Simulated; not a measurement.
# F11NaZr2Te, r2SCAN: a self-consistent calculation at fixed positions

Program: an electronic-structure code (development build), plane waves with its own PAW datasets. The cell is a known structure type with other elements put in, at an estimated volume. It was generated, and needn't be a real material.

## Input

Lengths are in Å, energies in eV and positions fractional. Keys for the starting density, mixing and convergence are left out.

```yaml
crystal:
  lattice:
    - [8.08136, 0.0, 0.0]
    - [-0.680039, 5.859478, 0.0]
    - [-2.219823, -1.949699, 5.262809]
  atoms:
    - { symbol: F, position: [0.3462, 0.7313, 0.6012] }
    - { symbol: F, position: [0.6538, 0.2687, 0.3988] }
    - { symbol: F, position: [0.0108, 0.3366, 0.3448] }
    - { symbol: F, position: [0.9892, 0.6634, 0.6552] }
    - { symbol: Na, position: [0.0, 0.0, 0.0] }
    - { symbol: F, position: [0.5, 0.5, 0.0] }
    - { symbol: F, position: [0.3136, 0.222, 0.519] }
    - { symbol: F, position: [0.6864, 0.778, 0.481] }
    - { symbol: Zr, position: [0.2311, 0.5042, 0.7359] }
    - { symbol: Zr, position: [0.7689, 0.4958, 0.2641] }
    - { symbol: F, position: [0.1106, 0.2627, 0.8416] }
    - { symbol: F, position: [0.8894, 0.7373, 0.1584] }
    - { symbol: F, position: [0.7144, 0.204, 0.9431] }
    - { symbol: F, position: [0.2856, 0.796, 0.0569] }
    - { symbol: Te, position: [0.5, 0.0, 0.5] }
kpoints:
  mp_grid: { grid: [3, 4, 4], shift: [0.5, 0.5, 0.0] }
magnetization:
  spin_polarized: false
scf:
  occupations: { method: fermi_dirac, width: 0.0898 }
  lower_state_search: "off"
hamiltonian:
  pseudopotentials: { kind: paw }
  xc: r2scan
basis:
  ecutwfc: 500
```

## Result

- Free energy: -25796.7656 eV per cell, -1719.7844 eV per atom (its zero depends on the PAW datasets)
- Energy extrapolated to zero smearing: -25796.7353 eV per cell
- Valence electrons: 126
- k-points at the start of the run: 24
- Spin: not polarised

Electrons near each atom are the smooth valence density's integral over a sphere (radii in Å: F 0.96, Na 1.40, Zr 1.40, Te 1.40). The spheres may overlap, only waves up to 11 Å⁻¹ are summed, and the values aren't ionic charges.

| Atom | Electrons |
|---|---|
| F 1 | 6.75 |
| F 2 | 6.75 |
| F 3 | 6.76 |
| F 4 | 6.76 |
| Na 5 | 8.23 |
| F 6 | 6.76 |
| F 7 | 6.76 |
| F 8 | 6.76 |
| Zr 9 | 10.04 |
| Zr 10 | 10.04 |
| F 11 | 6.74 |
| F 12 | 6.74 |
| F 13 | 6.74 |
| F 14 | 6.74 |
| Te 15 | 13.90 |

Long-wave Fourier components of the smooth valence density, as its integral over the cell times exp(-iG·r), in electrons:

| h k l | d, Å | Re | Im |
|---|---|---|---|
| 1 0 0 | 7.288 | -2.21 | 0.00 |
| 1 0 -1 | 5.499 | -6.83 | 0.00 |
| 0 1 0 | 5.495 | -6.89 | 0.00 |
| 0 0 1 | 5.263 | -11.2 | 0.00 |
| 1 -1 0 | 5.014 | -11.2 | 0.00 |
| 0 1 -1 | 4.704 | -3.54 | 0.00 |
| 1 1 -1 | 4.290 | 53.8 | 0.00 |
| 1 1 0 | 3.949 | -5.16 | 0.00 |
| 2 0 -1 | 3.843 | -6.81 | 0.00 |
| 1 -1 1 | 3.683 | -0.40 | 0.00 |
| 2 0 0 | 3.644 | 1.09 | 0.00 |
| 1 0 1 | 3.609 | 39.5 | 0.00 |
| 1 -1 -1 | 3.579 | 33.4 | 0.00 |
| 2 -1 0 | 3.449 | 34.5 | 0.00 |

This state isn't known to be the ground state.
